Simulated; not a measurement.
# Pd3Cd3Er3, PBE: a self-consistent calculation at fixed positions

Program: an electronic-structure code (development build), plane waves with its own PAW datasets. The cell is a known structure type with other elements put in, then strained and with its atoms displaced. It was generated, and needn't be a real material.

## Input

Lengths are in Å, energies in eV and positions fractional. Keys for the starting density, mixing and convergence are left out.

```yaml
crystal:
  lattice:
    - [7.207086, -0.198916, 0.198116]
    - [-3.77581, 6.558749, 0.007883]
    - [0.104178, 0.064933, 3.926543]
  atoms:
    - { symbol: Pd, position: [0.314693, 0.660282, 0.984122] }
    - { symbol: Pd, position: [0.640041, 0.328612, 0.040679] }
    - { symbol: Cd, position: [0.226758, 0.984313, 0.011015] }
    - { symbol: Cd, position: [0.704994, 0.732337, 0.101527] }
    - { symbol: Cd, position: [0.00608, 0.254797, 0.980354] }
    - { symbol: Pd, position: [0.026914, 0.006957, 0.559434] }
    - { symbol: Er, position: [0.603661, 0.024571, 0.540773] }
    - { symbol: Er, position: [0.364577, 0.390676, 0.512367] }
    - { symbol: Er, position: [0.964723, 0.550575, 0.521555] }
kpoints:
  mp_grid: { grid: [3, 3, 5], shift: [0.0, 0.0, 0.0] }
magnetization:
  spin_polarized: false
scf:
  occupations: { method: fermi_dirac }
  lower_state_search: "off"
hamiltonian:
  pseudopotentials: { kind: paw }
  xc: pbe
basis:
  ecutwfc: 420
```

## Result

- Free energy: -81944.2985 eV per cell, -9104.9221 eV per atom (its zero depends on the PAW datasets)
- Energy extrapolated to zero smearing: -81943.4524 eV per cell
- Valence electrons: 180
- k-points at the start of the run: 23
- Spin: not polarised

Electrons near each atom are the smooth valence density's integral over a sphere (radii in Å: Pd 1.40, Cd 1.40, Er 1.40). The spheres may overlap, only waves up to 11 Å⁻¹ are summed, and the values aren't ionic charges.

| Atom | Electrons |
|---|---|
| Pd 1 | 17.41 |
| Pd 2 | 17.42 |
| Cd 3 | 19.05 |
| Cd 4 | 18.88 |
| Cd 5 | 19.04 |
| Pd 6 | 17.57 |
| Er 7 | 20.04 |
| Er 8 | 20.17 |
| Er 9 | 20.07 |

Long-wave Fourier components of the smooth valence density, as its integral over the cell times exp(-iG·r), in electrons:

| h k l | d, Å | Re | Im |
|---|---|---|---|
| 0 1 0 | 6.449 | 0.83 | -8.99 |
| 1 -1 0 | 6.435 | 4.90 | 1.93 |
| 1 0 0 | 6.138 | 5.44 | -4.89 |
| 0 0 1 | 3.920 | 8.21 | 2.33 |
| 1 -2 0 | 3.784 | 6.38 | -3.87 |
| 1 1 0 | 3.603 | 1.00 | -4.11 |
| 2 -1 0 | 3.595 | 4.03 | -11.4 |
| 1 0 1 | 3.404 | 5.73 | 3.69 |
| 0 1 1 | 3.404 | 7.51 | 12.8 |
| 1 -1 1 | 3.397 | -5.96 | -6.90 |
| 1 -1 -1 | 3.301 | 5.61 | 8.08 |
| 0 1 -1 | 3.299 | -7.36 | 0.01 |
| 0 2 0 | 3.225 | 16.0 | -0.18 |
| 2 -2 0 | 3.217 | 13.7 | 3.29 |

This state isn't known to be the ground state.
